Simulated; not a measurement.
# C2Y4, r2SCAN: a self-consistent calculation at fixed positions

Program: an electronic-structure code (development build), plane waves with its own PAW datasets. The cell is disordered. It was generated, and needn't be a real material.

## Input

Lengths are in Å, energies in eV and positions fractional. Keys for the starting density, mixing and convergence are left out.

```yaml
crystal:
  lattice:
    - [6.17533, -0.049843, 0.660768]
    - [0.888451, 4.333745, 0.642298]
    - [-0.051324, 0.454063, 5.598641]
  atoms:
    - { symbol: C, position: [0.337965, 0.234941, 0.947515] }
    - { symbol: C, position: [0.517774, 0.761845, 0.967191] }
    - { symbol: "Y", position: [0.947232, 0.299404, 0.669977] }
    - { symbol: "Y", position: [0.647884, 0.21782, 0.245579] }
    - { symbol: "Y", position: [0.030595, 0.654951, 0.096259] }
    - { symbol: "Y", position: [0.328093, 0.731762, 0.524193] }
kpoints:
  mp_grid: { grid: [3, 4, 4], shift: [0.0, 0.5, 0.0] }
magnetization:
  spin_polarized: false
scf:
  occupations: { method: fermi_dirac }
  lower_state_search: "off"
hamiltonian:
  pseudopotentials: { kind: paw }
  xc: r2scan
basis:
  ecutwfc: 500
```

## Result

- Free energy: -15935.7854 eV per cell, -2655.9642 eV per atom (its zero depends on the PAW datasets)
- Energy extrapolated to zero smearing: -15935.6852 eV per cell
- Valence electrons: 52
- k-points at the start of the run: 24
- Spin: not polarised

Electrons near each atom are the smooth valence density's integral over a sphere (radii in Å: C 1.06, Y 1.40). The spheres may overlap, only waves up to 11 Å⁻¹ are summed, and the values aren't ionic charges.

| Atom | Electrons |
|---|---|
| C 1 | 3.24 |
| C 2 | 3.20 |
| Y 3 | 8.87 |
| Y 4 | 8.89 |
| Y 5 | 8.89 |
| Y 6 | 8.82 |

Long-wave Fourier components of the smooth valence density, as its integral over the cell times exp(-iG·r), in electrons:

| h k l | d, Å | Re | Im |
|---|---|---|---|
| 1 0 0 | 6.070 | 2.25 | -2.17 |
| 0 0 1 | 5.472 | 1.44 | -2.79 |
| 0 1 0 | 4.282 | -5.34 | -0.81 |
| 1 0 1 | 4.177 | 5.76 | 6.51 |
| 1 0 -1 | 3.960 | -3.50 | -2.40 |
| 1 1 0 | 3.860 | 4.92 | 0.47 |
| 0 1 1 | 3.769 | 0.56 | -0.02 |
| 1 1 1 | 3.541 | 3.31 | 5.83 |
| 1 -1 0 | 3.223 | -14.7 | 2.37 |
| 0 1 -1 | 3.079 | -1.64 | 1.30 |
| 2 0 0 | 3.035 | 5.99 | 2.12 |
| 1 -1 -1 | 2.944 | 12.4 | -10.6 |
| 1 1 -1 | 2.872 | -19.2 | 8.93 |
| 0 0 2 | 2.736 | 2.32 | -7.84 |

This state isn't known to be the ground state.
